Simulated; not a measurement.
# PbSr3O7SnTe2, r2SCAN: a self-consistent calculation at fixed positions

Program: an electronic-structure code (development build), plane waves with its own PAW datasets. The cell is a stack of two films. It was generated, and needn't be a real material.

## Input

Lengths are in Å, energies in eV and positions fractional. Keys for the starting density, mixing and convergence are left out.

```yaml
crystal:
  lattice:
    - [5.276261, 0.00506, -0.012572]
    - [0.00517, 5.417959, 0.001933]
    - [-0.025243, 0.003799, 10.524527]
  atoms:
    - { symbol: Pb, position: [0.953799, 0.311044, 0.366097] }
    - { symbol: Sr, position: [0.956259, 0.815629, 0.126112] }
    - { symbol: Sr, position: [0.451314, 0.330701, 0.117648] }
    - { symbol: Sr, position: [0.44837, 0.825927, 0.366896] }
    - { symbol: O, position: [0.468073, 0.816012, 0.132475] }
    - { symbol: Sn, position: [0.632195, 0.526851, 0.620524] }
    - { symbol: Te, position: [0.137487, 0.511412, 0.92886] }
    - { symbol: Te, position: [0.147187, 0.020946, 0.764702] }
    - { symbol: O, position: [0.929405, 0.911962, 0.621114] }
    - { symbol: O, position: [0.931289, 0.329232, 0.785225] }
    - { symbol: O, position: [0.941911, 0.852079, 0.900794] }
    - { symbol: O, position: [0.355885, 0.208165, 0.90336] }
    - { symbol: O, position: [0.335088, 0.135321, 0.608752] }
    - { symbol: O, position: [0.360355, 0.704022, 0.783192] }
kpoints:
  mp_grid: { grid: [4, 4, 2], shift: [0.0, 0.0, 0.5] }
magnetization:
  spin_polarized: false
scf:
  occupations: { method: fermi_dirac, width: 0.1138 }
  lower_state_search: "off"
hamiltonian:
  pseudopotentials: { kind: paw }
  xc: r2scan
basis:
  ecutwfc: 500
```

## Result

- Free energy: -46589.6170 eV per cell, -3327.8298 eV per atom (its zero depends on the PAW datasets)
- Energy extrapolated to zero smearing: -46589.5116 eV per cell
- Valence electrons: 132
- k-points at the start of the run: 16
- Spin: not polarised

Electrons near each atom are the smooth valence density's integral over a sphere (radii in Å: Pb 1.40, Sr 1.40, O 0.95, Sn 1.40, Te 1.40). The spheres may overlap, only waves up to 11 Å⁻¹ are summed, and the values aren't ionic charges.

| Atom | Electrons |
|---|---|
| Pb 1 | 12.01 |
| Sr 2 | 8.13 |
| Sr 3 | 8.12 |
| Sr 4 | 8.00 |
| O 5 | 5.59 |
| Sn 6 | 11.84 |
| Te 7 | 14.33 |
| Te 8 | 14.52 |
| O 9 | 5.58 |
| O 10 | 5.66 |
| O 11 | 5.71 |
| O 12 | 5.72 |
| O 13 | 5.55 |
| O 14 | 5.63 |

Long-wave Fourier components of the smooth valence density, as its integral over the cell times exp(-iG·r), in electrons:

| h k l | d, Å | Re | Im |
|---|---|---|---|
| 0 0 1 | 10.524 | 10.9 | 22.9 |
| 0 1 0 | 5.418 | -1.50 | 1.07 |
| 1 0 0 | 5.276 | 12.2 | -18.8 |
| 0 0 2 | 5.262 | -10.6 | 3.18 |
| 0 1 1 | 4.819 | -2.21 | 8.76 |
| 0 1 -1 | 4.816 | -5.98 | 2.68 |
| 1 0 -1 | 4.726 | -5.40 | -27.7 |
| 1 0 1 | 4.708 | 19.5 | -6.31 |
| 1 1 0 | 3.784 | 1.80 | -13.7 |
| 1 -1 0 | 3.776 | 9.40 | -3.56 |
| 0 1 2 | 3.776 | -3.37 | -4.62 |
| 0 1 -2 | 3.773 | -21.9 | 4.63 |
| 1 0 -2 | 3.735 | -17.2 | -17.9 |
| 1 0 2 | 3.717 | 9.50 | 24.6 |

This state isn't known to be the ground state.
